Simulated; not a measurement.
# Au2ErSi2, r2SCAN +U: a self-consistent calculation at fixed positions

Program: an electronic-structure code (development build), plane waves with its own PAW datasets. The cell is a slab in vacuum. It was generated, and needn't be a real material.

## Input

Lengths are in Å, energies in eV and positions fractional. Keys for the starting density, mixing and convergence are left out.

```yaml
crystal:
  lattice:
    - [6.07447, 0.0, 0.0]
    - [2.985502, 5.054276, 0.0]
    - [0.0, 0.0, 14.496608]
  atoms:
    - { symbol: Au, position: [0.909745, 0.572901, 0.170009] }
    - { symbol: Au, position: [0.397968, 0.073488, 0.152569] }
    - { symbol: Er, position: [0.909856, 0.090643, 0.036325], spin: 3.0 }
    - { symbol: Si, position: [0.507859, 0.708031, 0.055281] }
    - { symbol: Si, position: [0.326201, 0.466434, 0.059157] }
kpoints:
  mp_grid: { grid: [4, 4, 1], shift: [0.5, 0.0, 0.0] }
magnetization:
  spin_polarized: true
scf:
  occupations: { method: fermi_dirac }
hamiltonian:
  pseudopotentials: { kind: paw }
  xc: r2scan
  hubbard:
    projectors: all-electron-ortho-atomic
    sites: [{ species: Er, l: f, u_eff: 5.76 }]
basis:
  ecutwfc: 500
```

## Result

- Free energy: -39701.4232 eV per cell, -7940.2846 eV per atom (its zero depends on the PAW datasets)
- Energy extrapolated to zero smearing: -39701.3739 eV per cell
- Valence electrons: 68
- k-points at the start of the run: 8
- Spin: collinear
- Total spin moment of the cell: about 3.4 μB

Electrons near each atom are the smooth valence density's integral over a sphere (radii in Å: Au 1.40, Er 1.40, Si 1.40). The spheres may overlap, only waves up to 11 Å⁻¹ are summed, and the values aren't ionic charges. The spin moments are the program's own, from other spheres that don't overlap.

| Atom | Electrons | Spin moment, μB |
|---|---|---|
| Au 1 | 17.71 | 0.01 |
| Au 2 | 17.87 | 0.00 |
| Er 3 | 19.52 | 3.14 |
| Si 4 | 3.41 | 0.00 |
| Si 5 | 3.29 | 0.00 |

Eigenvalues of the Hubbard occupation matrices (spin up; spin down):

- Er 3 4f: 1.00 1.00 1.00 1.00 1.00 1.00 1.00; 0.00 0.01 0.01 1.00 1.00 1.00 1.00

Long-wave Fourier components of the smooth valence density, as the integral over the cell of the density times exp(-iG·r), in electrons:

| h k l | d, Å | Re | Im |
|---|---|---|---|
| 0 0 1 | 14.497 | 47.5 | -39.1 |
| 0 0 2 | 7.248 | 7.50 | -44.1 |
| 1 0 0 | 5.230 | 12.1 | 6.52 |
| 1 1 0 | 5.183 | -12.1 | -4.70 |
| 0 1 0 | 5.054 | 11.8 | -7.77 |
| 1 0 1 | 4.920 | 11.5 | 2.44 |
| 1 0 -1 | 4.920 | 9.15 | 9.57 |
| 1 1 1 | 4.880 | -1.58 | 19.1 |
| 1 1 -1 | 4.880 | 5.96 | -24.2 |
| 0 0 3 | 4.832 | -14.3 | -18.9 |
| 0 1 1 | 4.772 | 11.6 | -9.73 |
| 0 1 -1 | 4.772 | 14.1 | -6.63 |
| 1 0 2 | 4.241 | 9.11 | 1.70 |
| 1 0 -2 | 4.241 | 6.47 | 9.45 |

A later search on this cell and these settings reached a lower state, so the state above isn't the ground state. An open f shell has many self-consistent states, and a run often ends in a higher one.
